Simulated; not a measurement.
# Ru4SnMg, PBE: a self-consistent calculation at fixed positions

Program: an electronic-structure code (development build), plane waves with its own PAW datasets. The cell is a known structure type with other elements put in, at an estimated volume. It was generated, and needn't be a real material.

## Input

Lengths are in Å, energies in eV and positions fractional. Keys for the starting density, mixing and convergence are left out.

```yaml
crystal:
  lattice:
    - [0.0, 3.527839, 3.527839]
    - [3.527839, 0.0, 3.527839]
    - [3.527839, 3.527839, 0.0]
  atoms:
    - { symbol: Ru, position: [0.625, 0.625, 0.625] }
    - { symbol: Ru, position: [0.125, 0.625, 0.625] }
    - { symbol: Ru, position: [0.625, 0.625, 0.125] }
    - { symbol: Ru, position: [0.625, 0.125, 0.625] }
    - { symbol: Sn, position: [0.0, 0.0, 0.0] }
    - { symbol: Mg, position: [0.25, 0.25, 0.25] }
kpoints:
  mp_grid: { grid: [5, 5, 5], shift: [0.0, 0.0, 0.0] }
magnetization:
  spin_polarized: false
scf:
  occupations: { method: fermi_dirac }
  lower_state_search: "off"
hamiltonian:
  pseudopotentials: { kind: paw }
  xc: pbe
basis:
  ecutwfc: 420
```

## Result

- Free energy: -31460.5023 eV per cell, -5243.4170 eV per atom (its zero depends on the PAW datasets)
- Energy extrapolated to zero smearing: -31460.3783 eV per cell
- Valence electrons: 88
- k-points at the start of the run: 10
- Spin: not polarised

Electrons near each atom are the smooth valence density's integral over a sphere (radii in Å: Ru 1.40, Sn 1.40, Mg 1.40). The spheres may overlap, only waves up to 11 Å⁻¹ are summed, and the values aren't ionic charges.

| Atom | Electrons |
|---|---|
| Ru 1 | 15.67 |
| Ru 2 | 15.67 |
| Ru 3 | 15.67 |
| Ru 4 | 15.67 |
| Sn 5 | 12.39 |
| Mg 6 | 9.22 |

Long-wave Fourier components of the smooth valence density, as its integral over the cell times exp(-iG·r), in electrons:

| h k l | d, Å | Re | Im |
|---|---|---|---|
| 0 1 0 | 4.074 | -6.90 | 8.93 |
| 1 0 0 | 4.074 | -6.90 | 8.93 |
| 0 0 1 | 4.074 | -6.90 | 8.93 |
| 1 1 1 | 4.074 | -6.90 | -8.93 |
| 1 1 0 | 3.528 | 1.60 | 0.00 |
| 0 1 1 | 3.528 | 1.60 | 0.00 |
| 1 0 1 | 3.528 | 1.60 | 0.00 |
| 1 -1 0 | 2.495 | 13.2 | 0.00 |
| 0 1 -1 | 2.495 | 13.2 | 0.00 |
| 1 0 -1 | 2.495 | 13.2 | 0.00 |
| 1 2 1 | 2.495 | 13.2 | 0.00 |
| 2 1 1 | 2.495 | 13.2 | 0.00 |
| 1 1 2 | 2.495 | 13.2 | 0.00 |
| 1 2 0 | 2.127 | 14.7 | 15.0 |

This state isn't known to be the ground state.
